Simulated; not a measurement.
# NOH3, PBE: a self-consistent calculation at fixed positions

Program: an electronic-structure code (development build), plane waves with its own PAW datasets. The system is an isolated atom, molecule or cluster in a periodic box.

## Input

Lengths are in Å, energies in eV and positions fractional. Keys for the starting density, mixing and convergence are left out.

```yaml
crystal:
  lattice:
    - [13.873448, 0.0, 0.0]
    - [0.0, 13.581049, 0.0]
    - [0.0, 0.0, 12.322125]
  atoms:
    - { symbol: "N", position: [0.515124135, 0.51937755, 0.532072066] }
    - { symbol: O, position: [0.479247982, 0.443216356, 0.467927934] }
    - { symbol: H, position: [0.58439558, 0.545206981, 0.49746502] }
    - { symbol: H, position: [0.469168037, 0.575447633, 0.515099684] }
    - { symbol: H, position: [0.41560442, 0.424552367, 0.489475033] }
kpoints:
  mp_grid: { grid: [1, 1, 1], shift: [0.0, 0.0, 0.0] }
magnetization:
  spin_polarized: false
scf:
  occupations: { method: fermi_dirac }
  lower_state_search: "off"
hamiltonian:
  pseudopotentials: { kind: paw }
  xc: pbe
basis:
  ecutwfc: 420
```

## Result

- Free energy: -997.1137 eV per cell, -199.4227 eV per atom (its zero depends on the PAW datasets)
- Energy extrapolated to zero smearing: -997.1137 eV per cell
- Valence electrons: 14
- k-points at the start of the run: 1
- Spin: not polarised

Electrons near each atom are the smooth valence density's integral over a sphere (radii in Å: N 1.02, O 0.95, H 0.66). The spheres may overlap, only waves up to 11 Å⁻¹ are summed, and the values aren't ionic charges.

| Atom | Electrons |
|---|---|
| N 1 | 5.43 |
| O 2 | 5.98 |
| H 3 | 0.82 |
| H 4 | 0.99 |
| H 5 | 1.08 |

Long-wave Fourier components of the smooth valence density, as its integral over the cell times exp(-iG·r), in electrons:

| h k l | d, Å | Re | Im |
|---|---|---|---|
| 1 0 0 | 13.873 | -13.4 | -0.41 |
| 0 1 0 | 13.581 | -13.1 | -1.29 |
| 0 0 1 | 12.322 | -13.4 | -0.16 |
| 1 1 0 | 9.705 | 12.1 | 1.58 |
| 1 -1 0 | 9.705 | 13.1 | -0.93 |
| 1 0 1 | 9.213 | 12.5 | 0.54 |
| 1 0 -1 | 9.213 | 13.1 | 0.25 |
| 0 1 1 | 9.126 | 11.9 | 1.32 |
| 0 1 -1 | 9.126 | 13.1 | 1.15 |
| 1 1 1 | 7.624 | -10.6 | -1.53 |
| 1 1 -1 | 7.624 | -12.3 | -1.49 |
| 1 -1 1 | 7.624 | -12.8 | 0.74 |
| 1 -1 -1 | 7.624 | -12.2 | 1.03 |
| 2 0 0 | 6.937 | 11.9 | 0.79 |

This state isn't known to be the ground state.
